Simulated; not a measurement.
# Cu3ZnMg2, PBE +U with spin-orbit coupling: a self-consistent calculation at fixed positions

Program: an electronic-structure code (development build), plane waves with its own PAW datasets. The cell is a crystal's, with a point defect. It was generated, and needn't be a real material.

## Input

Lengths are in Å, energies in eV and positions fractional. Keys for the starting density, mixing and convergence are left out.

```yaml
crystal:
  lattice:
    - [-0.004379, 3.572619, 3.622553]
    - [3.555715, 0.05119, 3.566984]
    - [3.595238, 3.556574, 0.011666]
  atoms:
    - { symbol: Cu, position: [0.628778, 0.661687, 0.563638], spin: 1, spin_axis: [0.71092, 0.70327, 0.00231] }
    - { symbol: Zn, position: [0.123913, 0.644904, 0.636025] }
    - { symbol: Cu, position: [0.649974, 0.579553, 0.14695], spin: 1, spin_axis: [0.71092, 0.70327, 0.00231] }
    - { symbol: Cu, position: [0.62949, 0.125552, 0.64108], spin: 1, spin_axis: [0.71092, 0.70327, 0.00231] }
    - { symbol: Mg, position: [0.032087, 0.957529, 0.992788] }
    - { symbol: Mg, position: [0.258394, 0.220554, 0.284373] }
kpoints:
  mp_grid: { grid: [4, 5, 5], shift: [0.5, 0.5, 0.0] }
magnetization:
  noncollinear: true
  spin_orbit: true
scf:
  occupations: { method: fermi_dirac }
hamiltonian:
  pseudopotentials: { kind: paw_fr }
  xc: pbe
  hubbard:
    sites: [{ species: Cu, l: d, u_eff: 2.21 }]
    projectors: all-electron-ortho-atomic
basis:
  ecutwfc: 420
```

## Result

- Free energy: -27043.4546 eV per cell, -4507.2424 eV per atom (its zero depends on the PAW datasets)
- Energy extrapolated to zero smearing: -27043.4073 eV per cell
- Valence electrons: 89
- k-points at the start of the run: 100
- Spin: spinor wavefunctions, with every site's spin moment under 0.01 μB

Electrons near each atom are the smooth valence density's integral over a sphere (radii in Å: Cu 1.40, Zn 1.40, Mg 1.40). The spheres may overlap, only waves up to 11 Å⁻¹ are summed, and the values aren't ionic charges.

| Atom | Electrons |
|---|---|
| Cu 1 | 18.72 |
| Zn 2 | 11.51 |
| Cu 3 | 18.67 |
| Cu 4 | 18.68 |
| Mg 5 | 8.96 |
| Mg 6 | 8.98 |

Eigenvalues of the Hubbard occupation matrices (spin and orbital together):

- Cu 1 3d: 0.98 0.98 0.98 0.98 0.99 0.99 0.99 0.99 0.99 0.99
- Cu 3 3d: 0.98 0.98 0.98 0.98 0.99 0.99 0.99 0.99 0.99 0.99
- Cu 4 3d: 0.98 0.98 0.98 0.98 0.99 0.99 0.99 0.99 0.99 0.99

Long-wave Fourier components of the smooth valence density, as its integral over the cell times exp(-iG·r), in electrons:

| h k l | d, Å | Re | Im |
|---|---|---|---|
| 1 0 0 | 4.149 | -17.8 | 20.5 |
| 1 1 1 | 4.143 | -14.2 | -4.99 |
| 0 0 1 | 4.124 | -15.7 | 5.86 |
| 0 1 0 | 4.064 | -8.15 | 12.0 |
| 1 1 0 | 3.588 | -0.30 | -6.40 |
| 0 1 1 | 3.577 | -0.42 | 9.15 |
| 1 0 1 | 3.538 | 8.84 | -5.13 |
| 1 0 -1 | 2.549 | 17.5 | -5.22 |
| 2 1 1 | 2.544 | 18.6 | -5.92 |
| 1 1 2 | 2.528 | 8.22 | -10.6 |
| 1 2 1 | 2.518 | 6.10 | 7.50 |
| 1 -1 0 | 2.503 | 16.3 | -8.09 |
| 0 1 -1 | 2.496 | 5.35 | -10.8 |
| 2 1 0 | 2.177 | 21.1 | 15.6 |

This state isn't known to be the ground state.
